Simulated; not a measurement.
# Ge2Ta6, a composed functional: a self-consistent calculation at fixed positions

Program: an electronic-structure code (development build), plane waves with its own PAW datasets. The cell is a known structure type with other elements put in, at an estimated volume. It was generated, and needn't be a real material.

## Input

Lengths are in Å, energies in eV and positions fractional. Keys for the starting density, mixing and convergence are left out.

```yaml
crystal:
  lattice:
    - [5.120594, 0.0, 0.0]
    - [0.0, 5.120594, 0.0]
    - [0.0, 0.0, 5.120594]
  atoms:
    - { symbol: Ge, position: [0.0, 0.0, 0.0] }
    - { symbol: Ge, position: [0.5, 0.5, 0.5] }
    - { symbol: Ta, position: [0.25, 0.0, 0.5] }
    - { symbol: Ta, position: [0.5, 0.75, 0.0] }
    - { symbol: Ta, position: [0.75, 0.0, 0.5] }
    - { symbol: Ta, position: [0.5, 0.25, 0.0] }
    - { symbol: Ta, position: [0.0, 0.5, 0.75] }
    - { symbol: Ta, position: [0.0, 0.5, 0.25] }
kpoints:
  mp_grid: { grid: [4, 4, 4], shift: [0.5, 0.5, 0.5] }
magnetization:
  spin_polarized: false
scf:
  occupations: { method: fermi_dirac }
  lower_state_search: "off"
hamiltonian:
  pseudopotentials: { kind: paw }
  xc: { exchange: { pbe: 0.88, rpbe: 0.12 }, correlation: lda }
basis:
  ecutwfc: 420
```

## Result

- Free energy: -68773.5217 eV per cell, -8596.6902 eV per atom (its zero depends on the PAW datasets)
- Energy extrapolated to zero smearing: -68773.3868 eV per cell
- Valence electrons: 106
- k-points at the start of the run: 4
- Spin: not polarised

Electrons near each atom are the smooth valence density's integral over a sphere (radii in Å: Ge 1.40, Ta 1.40). The spheres may overlap, only waves up to 11 Å⁻¹ are summed, and the values aren't ionic charges.

| Atom | Electrons |
|---|---|
| Ge 1 | 13.32 |
| Ge 2 | 13.32 |
| Ta 3 | 11.46 |
| Ta 4 | 11.46 |
| Ta 5 | 11.46 |
| Ta 6 | 11.46 |
| Ta 7 | 11.46 |
| Ta 8 | 11.46 |

Long-wave Fourier components of the smooth valence density, as the integral over the cell of the density times exp(-iG·r), in electrons:

| h k l | d, Å | Re | Im |
|---|---|---|---|
| 0 1 1 | 3.621 | 5.23 | 0.00 |
| 0 1 -1 | 3.621 | 5.23 | 0.00 |
| 1 0 1 | 3.621 | 5.23 | 0.00 |
| 1 0 -1 | 3.621 | 5.23 | 0.00 |
| 1 1 0 | 3.621 | 5.23 | 0.00 |
| 1 -1 0 | 3.621 | 5.23 | 0.00 |
| 0 0 2 | 2.560 | 28.5 | 0.00 |
| 0 2 0 | 2.560 | 28.5 | 0.00 |
| 2 0 0 | 2.560 | 28.5 | 0.00 |
| 0 1 2 | 2.290 | 17.7 | 0.00 |
| 0 1 -2 | 2.290 | 17.7 | 0.00 |
| 0 2 1 | 2.290 | -17.7 | 0.00 |
| 0 2 -1 | 2.290 | -17.7 | 0.00 |
| 1 0 2 | 2.290 | -17.7 | 0.00 |

This state isn't known to be the ground state.
